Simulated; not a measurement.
# Cs2FeF5Na, a composed functional: a self-consistent calculation at fixed positions

Program: an electronic-structure code (development build), plane waves with its own PAW datasets. The cell is a crystal's, with a point defect. It was generated, and needn't be a real material.

## Input

Lengths are in Å, energies in eV and positions fractional. Keys for the starting density, mixing and convergence are left out.

```yaml
crystal:
  lattice:
    - [-0.015152, 4.262423, 4.373546]
    - [4.118977, 0.008597, 4.349797]
    - [4.244705, 4.364402, -0.117131]
  atoms:
    - { symbol: Cs, position: [0.213316, 0.333976, 0.242238] }
    - { symbol: Cs, position: [0.715339, 0.808103, 0.750956] }
    - { symbol: Fe, position: [0.006817, 0.97864, 0.983435] }
    - { symbol: F, position: [0.771719, 0.235817, 0.199902] }
    - { symbol: F, position: [0.230533, 0.782468, 0.221992] }
    - { symbol: F, position: [0.228285, 0.785126, 0.758274] }
    - { symbol: F, position: [0.776224, 0.203968, 0.76158] }
    - { symbol: F, position: [0.77314, 0.793301, 0.205414] }
    - { symbol: Na, position: [0.515712, 0.520925, 0.475523] }
kpoints:
  mp_grid: { grid: [4, 4, 4], shift: [0.0, 0.0, 0.0] }
magnetization:
  spin_polarized: false
scf:
  occupations: { method: tetrahedron }
  lower_state_search: "off"
hamiltonian:
  pseudopotentials: { kind: paw }
  xc: { exchange: { rpbe: 0.7, slater: 0.3 }, correlation: pbe }
basis:
  ecutwfc: 420
```

## Result

- Free energy: -21171.6992 eV per cell, -2352.4110 eV per atom (its zero depends on the PAW datasets)
- Valence electrons: 78
- k-points at the start of the run: 36
- Spin: not polarised

Electrons near each atom are the smooth valence density's integral over a sphere (radii in Å: Cs 1.40, Fe 1.40, F 0.96, Na 1.40). The spheres may overlap, only waves up to 11 Å⁻¹ are summed, and the values aren't ionic charges.

| Atom | Electrons |
|---|---|
| Cs 1 | 6.74 |
| Cs 2 | 6.72 |
| Fe 3 | 16.58 |
| F 4 | 6.69 |
| F 5 | 6.70 |
| F 6 | 6.77 |
| F 7 | 6.71 |
| F 8 | 6.73 |
| Na 9 | 8.32 |

Long-wave Fourier components of the smooth valence density, as its integral over the cell times exp(-iG·r), in electrons:

| h k l | d, Å | Re | Im |
|---|---|---|---|
| 0 0 1 | 5.102 | 12.3 | -5.83 |
| 1 0 0 | 4.943 | 10.7 | 6.74 |
| 1 1 1 | 4.923 | 10.1 | 9.82 |
| 0 1 0 | 4.904 | 12.1 | 9.56 |
| 1 1 0 | 4.418 | 30.1 | 3.76 |
| 1 0 1 | 4.307 | 17.2 | 0.86 |
| 0 1 1 | 4.187 | 17.9 | 7.74 |
| 0 1 -1 | 3.116 | 19.6 | -3.60 |
| 1 0 -1 | 3.089 | 19.8 | 0.78 |
| 2 1 1 | 3.053 | 18.9 | 2.45 |
| 1 1 2 | 3.041 | 8.08 | 0.18 |
| 1 2 1 | 2.991 | 17.2 | 2.17 |
| 1 -1 0 | 2.965 | 7.03 | 2.50 |
| 1 1 -1 | 2.691 | 5.00 | -2.06 |

This state isn't known to be the ground state.
